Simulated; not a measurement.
# TiF4K2, r2SCAN: a self-consistent calculation at fixed positions

Program: an electronic-structure code (development build), plane waves with its own PAW datasets. The cell is a known structure type with other elements put in, at an estimated volume. It was generated, and needn't be a real material.

## Input

Lengths are in Å, energies in eV and positions fractional. Keys for the starting density, mixing and convergence are left out.

```yaml
crystal:
  lattice:
    - [0.0, 4.08123526, 0.0]
    - [4.08123526, 0.0, 0.0]
    - [2.04061763, 2.04061763, -6.66078703]
  atoms:
    - { symbol: Ti, position: [0.0, 0.0, 0.0] }
    - { symbol: F, position: [0.151, 0.151, 0.698] }
    - { symbol: F, position: [0.849, 0.849, 0.302] }
    - { symbol: K, position: [0.352, 0.352, 0.296] }
    - { symbol: K, position: [0.648, 0.648, 0.704] }
    - { symbol: F, position: [0.0, 0.5, 0.0] }
    - { symbol: F, position: [0.5, 0.0, 0.0] }
kpoints:
  mp_grid: { grid: [5, 5, 3], shift: [0.5, 0.5, 0.0] }
magnetization:
  spin_polarized: true
scf:
  occupations: { method: fermi_dirac, width: 0.0513 }
hamiltonian:
  pseudopotentials: { kind: paw }
  xc: r2scan
basis:
  ecutwfc: 500
```

## Result

- Free energy: -8838.0714 eV per cell, -1262.5816 eV per atom (its zero depends on the PAW datasets)
- Energy extrapolated to zero smearing: -8838.0661 eV per cell
- Valence electrons: 58
- k-points at the start of the run: 24
- Spin: collinear
- Total spin moment of the cell: about 1.9 μB

Electrons near each atom are the smooth valence density's integral over a sphere (radii in Å: Ti 1.40, F 0.96, K 1.40). The spheres may overlap, only waves up to 11 Å⁻¹ are summed, and the values aren't ionic charges. The spin moments are the program's own, from other spheres that don't overlap.

| Atom | Electrons | Spin moment, μB |
|---|---|---|
| Ti 1 | 11.50 | 1.26 |
| F 2 | 6.75 | 0.01 |
| F 3 | 6.75 | 0.01 |
| K 4 | 7.84 | 0.00 |
| K 5 | 7.84 | 0.00 |
| F 6 | 6.79 | 0.03 |
| F 7 | 6.79 | 0.03 |

Long-wave Fourier components of the smooth valence density, as its integral over the cell times exp(-iG·r), in electrons:

| h k l | d, Å | Re | Im |
|---|---|---|---|
| 0 0 1 | 6.661 | 15.4 | 0.00 |
| 0 1 0 | 3.902 | 8.55 | 0.00 |
| 0 1 1 | 3.902 | 8.55 | 0.00 |
| 1 0 0 | 3.902 | 8.55 | 0.00 |
| 1 0 1 | 3.902 | 8.55 | 0.00 |
| 0 0 2 | 3.330 | 1.04 | 0.00 |
| 0 1 2 | 3.005 | 6.24 | 0.00 |
| 0 1 -1 | 3.005 | 6.24 | 0.00 |
| 1 0 2 | 3.005 | 6.24 | 0.00 |
| 1 0 -1 | 3.005 | 6.24 | 0.00 |
| 1 1 1 | 2.886 | 16.9 | 0.00 |
| 1 -1 0 | 2.886 | 17.1 | 0.00 |
| 1 1 0 | 2.648 | -9.55 | 0.00 |
| 1 1 2 | 2.648 | -9.55 | 0.00 |

This state isn't known to be the ground state.
